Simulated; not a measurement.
# Sc4Ir4B4, r2SCAN with spin-orbit coupling: a self-consistent calculation at fixed positions

Program: an electronic-structure code (development build), plane waves with its own PAW datasets. The cell is a known structure type with other elements put in, at an estimated volume. It was generated, and needn't be a real material.

## Input

Lengths are in Å, energies in eV and positions fractional. Keys for the starting density, mixing and convergence are left out.

```yaml
crystal:
  lattice:
    - [0.0, 4.952292, 3.308741]
    - [0.0, -4.952292, 3.308741]
    - [5.662081, 0.0, -3.308741]
  atoms:
    - { symbol: Sc, position: [0.5, 0.5, 0.0] }
    - { symbol: Sc, position: [0.0, 0.5, 0.5] }
    - { symbol: Sc, position: [0.0, 0.5, 0.0] }
    - { symbol: Sc, position: [0.0, 0.0, 0.5] }
    - { symbol: Ir, position: [0.50734, 0.25734, 0.51468] }
    - { symbol: Ir, position: [0.24266, 0.99266, 0.98532] }
    - { symbol: Ir, position: [0.49266, 0.74266, 0.48532] }
    - { symbol: Ir, position: [0.75734, 0.00734, 0.01468] }
    - { symbol: B, position: [0.198, 0.302, 0.25] }
    - { symbol: B, position: [0.552, 0.948, 0.25] }
    - { symbol: B, position: [0.802, 0.698, 0.75] }
    - { symbol: B, position: [0.448, 0.052, 0.75] }
kpoints:
  mp_grid: { grid: [4, 4, 3], shift: [0.0, 0.0, 0.5] }
magnetization:
  noncollinear: true
  spin_orbit: true
scf:
  occupations: { method: fermi_dirac }
hamiltonian:
  pseudopotentials: { kind: paw_fr }
  xc: r2scan
basis:
  ecutwfc: 500
```

## Result

- Free energy: -56887.4960 eV per cell, -4740.6247 eV per atom (its zero depends on the PAW datasets)
- Energy extrapolated to zero smearing: -56887.3540 eV per cell
- Valence electrons: 124
- k-points at the start of the run: 17
- Spin: spinor wavefunctions, with every site's spin moment under 0.01 μB

Electrons near each atom are the smooth valence density's integral over a sphere (radii in Å: Sc 1.40, Ir 1.40, B 1.15). The spheres may overlap, only waves up to 11 Å⁻¹ are summed, and the values aren't ionic charges.

| Atom | Electrons |
|---|---|
| Sc 1 | 9.58 |
| Sc 2 | 9.58 |
| Sc 3 | 9.58 |
| Sc 4 | 9.58 |
| Ir 5 | 16.07 |
| Ir 6 | 16.07 |
| Ir 7 | 16.07 |
| Ir 8 | 16.07 |
| B 9 | 2.82 |
| B 10 | 2.82 |
| B 11 | 2.82 |
| B 12 | 2.82 |

Long-wave Fourier components of the smooth valence density, as its integral over the cell times exp(-iG·r), in electrons:

| h k l | d, Å | Re | Im |
|---|---|---|---|
| 0 1 0 | 4.949 | 11.8 | 0.00 |
| 0 1 -1 | 4.949 | 11.8 | 0.00 |
| 1 0 0 | 4.949 | -11.8 | 0.00 |
| 1 0 -1 | 4.949 | 11.8 | 0.00 |
| 1 -1 1 | 3.728 | 8.85 | 0.00 |
| 1 -1 -1 | 3.728 | -8.85 | 0.00 |
| 0 1 1 | 3.113 | 8.63 | 0.00 |
| 0 1 -2 | 3.113 | 8.63 | 0.00 |
| 1 0 1 | 3.113 | 8.63 | 0.00 |
| 1 0 -2 | 3.113 | -8.63 | 0.00 |
| 1 -2 0 | 2.859 | 26.8 | 0.00 |
| 1 -2 1 | 2.859 | -26.7 | 0.00 |
| 2 -1 0 | 2.859 | -26.8 | 0.00 |
| 2 -1 -1 | 2.859 | -26.7 | 0.00 |

This state isn't known to be the ground state.
